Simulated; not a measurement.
# CoY, LDA: a self-consistent calculation at fixed positions

Program: an electronic-structure code (development build), plane waves with its own PAW datasets. The cell is a known structure type with other elements put in, then strained and with its atoms displaced. It was generated, and needn't be a real material.

## Input

Lengths are in Å, energies in eV and positions fractional. Keys for the starting density, mixing and convergence are left out.

```yaml
crystal:
  lattice:
    - [3.250241, 0.009351, 0.013257]
    - [0.009351, 3.224044, 0.047643]
    - [0.013257, 0.047643, 3.250219]
  atoms:
    - { symbol: Co, position: [0.516205, 0.524231, 0.429924] }
    - { symbol: "Y", position: [0.037467, 0.993731, 0.073712] }
kpoints:
  mp_grid: { grid: [6, 6, 6], shift: [0.5, 0.0, 0.0] }
magnetization:
  spin_polarized: false
scf:
  occupations: { method: fermi_dirac }
  lower_state_search: "off"
hamiltonian:
  pseudopotentials: { kind: paw }
  xc: lda
basis:
  ecutwfc: 420
```

## Result

- Free energy: -8808.1293 eV per cell, -4404.0646 eV per atom (its zero depends on the PAW datasets)
- Energy extrapolated to zero smearing: -8808.1022 eV per cell
- Valence electrons: 28
- k-points at the start of the run: 108
- Spin: not polarised

Electrons near each atom are the smooth valence density's integral over a sphere (radii in Å: Co 1.39, Y 1.40). The spheres may overlap, only waves up to 11 Å⁻¹ are summed, and the values aren't ionic charges.

| Atom | Electrons |
|---|---|
| Co 1 | 16.80 |
| Y 2 | 9.34 |

Long-wave Fourier components of the smooth valence density, as its integral over the cell times exp(-iG·r), in electrons:

| h k l | d, Å | Re | Im |
|---|---|---|---|
| 1 0 0 | 3.250 | -7.50 | -0.02 |
| 0 0 1 | 3.249 | -6.70 | -8.26 |
| 0 1 0 | 3.223 | -7.25 | 2.23 |
| 0 1 1 | 2.322 | 13.7 | 1.54 |
| 1 0 1 | 2.307 | 12.9 | 1.23 |
| 1 1 0 | 2.295 | 13.9 | -3.40 |
| 1 0 -1 | 2.289 | 12.7 | -4.70 |
| 1 -1 0 | 2.282 | 14.1 | -0.42 |
| 0 1 -1 | 2.255 | 11.8 | -4.22 |
| 1 1 1 | 1.898 | -6.91 | -3.26 |
| 1 -1 -1 | 1.881 | -5.88 | 3.90 |
| 1 -1 1 | 1.854 | -6.02 | -5.83 |
| 1 1 -1 | 1.851 | -4.48 | 6.32 |
| 2 0 0 | 1.625 | 9.06 | -2.30 |

This state isn't known to be the ground state.
